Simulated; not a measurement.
# Ir2Ge2Gd2, a composed functional: a self-consistent calculation at fixed positions

Program: an electronic-structure code (development build), plane waves with its own PAW datasets. The cell is a known structure type with other elements put in, at an estimated volume. It was generated, and needn't be a real material.

## Input

Lengths are in Å, energies in eV and positions fractional. Keys for the starting density, mixing and convergence are left out.

```yaml
crystal:
  lattice:
    - [4.246522, 0.0, 0.0]
    - [0.0, 4.246522, 0.0]
    - [0.0, 0.0, 6.702036]
  atoms:
    - { symbol: Ir, position: [0.75, 0.25, 0.0] }
    - { symbol: Ir, position: [0.25, 0.75, 0.0] }
    - { symbol: Ge, position: [0.25, 0.25, 0.175] }
    - { symbol: Ge, position: [0.75, 0.75, 0.825] }
    - { symbol: Gd, position: [0.25, 0.25, 0.679] }
    - { symbol: Gd, position: [0.75, 0.75, 0.321] }
kpoints:
  mp_grid: { grid: [4, 4, 3], shift: [0.5, 0.5, 0.0] }
magnetization:
  spin_polarized: false
scf:
  occupations: { method: fermi_dirac }
  lower_state_search: "off"
hamiltonian:
  pseudopotentials: { kind: paw }
  xc: { exchange: b88, correlation: lda }
basis:
  ecutwfc: 420
```

## Result

- Free energy: -51670.6750 eV per cell, -8611.7792 eV per atom (its zero depends on the PAW datasets)
- Energy extrapolated to zero smearing: -51669.9861 eV per cell
- Valence electrons: 98
- k-points at the start of the run: 6
- Spin: not polarised

Electrons near each atom are the smooth valence density's integral over a sphere (radii in Å: Ir 1.40, Ge 1.40, Gd 1.40). The spheres may overlap, only waves up to 11 Å⁻¹ are summed, and the values aren't ionic charges.

| Atom | Electrons |
|---|---|
| Ir 1 | 16.38 |
| Ir 2 | 16.38 |
| Ge 3 | 13.62 |
| Ge 4 | 13.62 |
| Gd 5 | 15.99 |
| Gd 6 | 15.99 |

Long-wave Fourier components of the smooth valence density, as its integral over the cell times exp(-iG·r), in electrons:

| h k l | d, Å | Re | Im |
|---|---|---|---|
| 0 0 1 | 6.702 | 28.4 | 0.00 |
| 0 1 1 | 3.587 | 2.82 | 0.00 |
| 0 1 -1 | 3.587 | -2.82 | 0.00 |
| 1 0 1 | 3.587 | 2.82 | 0.00 |
| 1 0 -1 | 3.587 | -2.82 | 0.00 |
| 0 0 2 | 3.351 | -4.99 | 0.00 |
| 1 1 0 | 3.003 | -20.5 | 0.00 |
| 1 -1 0 | 3.003 | 20.5 | 0.00 |
| 1 1 1 | 2.740 | 18.4 | 0.00 |
| 1 1 -1 | 2.740 | 18.4 | 0.00 |
| 1 -1 1 | 2.740 | -18.4 | 0.00 |
| 1 -1 -1 | 2.740 | -18.4 | 0.00 |
| 0 1 2 | 2.631 | -28.9 | 0.00 |
| 0 1 -2 | 2.631 | 28.9 | 0.00 |

A later search on this cell and these settings reached a state 65 meV per atom lower, so the state above isn't the ground state.
